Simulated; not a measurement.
# Zr2Au, a composed functional: a self-consistent calculation at fixed positions

Program: an electronic-structure code (development build), plane waves with its own PAW datasets. The cell is a known structure type with other elements put in, at an estimated volume. It was generated, and needn't be a real material.

## Input

Lengths are in Å, energies in eV and positions fractional. Keys for the starting density, mixing and convergence are left out.

```yaml
crystal:
  lattice:
    - [0.0, 3.157129, 0.0]
    - [3.157129, 0.0, 0.0]
    - [1.578565, 1.578565, -5.670354]
  atoms:
    - { symbol: Zr, position: [0.34, 0.34, 0.32] }
    - { symbol: Zr, position: [0.66, 0.66, 0.68] }
    - { symbol: Au, position: [0.0, 0.0, 0.0] }
kpoints:
  mp_grid: { grid: [6, 6, 3], shift: [0.5, 0.5, 0.5] }
magnetization:
  spin_polarized: false
scf:
  occupations: { method: gaussian, width: 0.0297 }
  lower_state_search: "off"
hamiltonian:
  pseudopotentials: { kind: paw }
  xc: { exchange: slater, correlation: pbe }
basis:
  ecutwfc: 420
```

## Result

- Free energy: -20839.6382 eV per cell, -6946.5461 eV per atom (its zero depends on the PAW datasets)
- Energy extrapolated to zero smearing: -20839.6378 eV per cell
- Valence electrons: 43
- k-points at the start of the run: 33
- Spin: not polarised

Electrons near each atom are the smooth valence density's integral over a sphere (radii in Å: Zr 1.40, Au 1.40). The spheres may overlap, only waves up to 11 Å⁻¹ are summed, and the values aren't ionic charges.

| Atom | Electrons |
|---|---|
| Zr 1 | 10.18 |
| Zr 2 | 10.18 |
| Au 3 | 18.06 |

Long-wave Fourier components of the smooth valence density, as its integral over the cell times exp(-iG·r), in electrons:

| h k l | d, Å | Re | Im |
|---|---|---|---|
| 0 0 1 | 5.670 | 8.18 | 0.00 |
| 0 1 0 | 3.042 | 5.40 | 0.00 |
| 0 1 1 | 3.042 | 5.40 | 0.00 |
| 1 0 0 | 3.042 | 5.40 | 0.00 |
| 1 0 1 | 3.042 | 5.40 | 0.00 |
| 0 0 2 | 2.835 | 4.11 | 0.00 |
| 0 1 -1 | 2.423 | 17.9 | 0.00 |
| 1 0 -1 | 2.423 | 17.9 | 0.00 |
| 0 1 2 | 2.423 | 17.9 | 0.00 |
| 1 0 2 | 2.423 | 17.9 | 0.00 |
| 1 1 1 | 2.232 | 16.0 | 0.00 |
| 1 -1 0 | 2.232 | 16.0 | 0.00 |
| 1 1 0 | 2.077 | 4.58 | 0.00 |
| 1 1 2 | 2.077 | 4.59 | 0.00 |

This state isn't known to be the ground state.
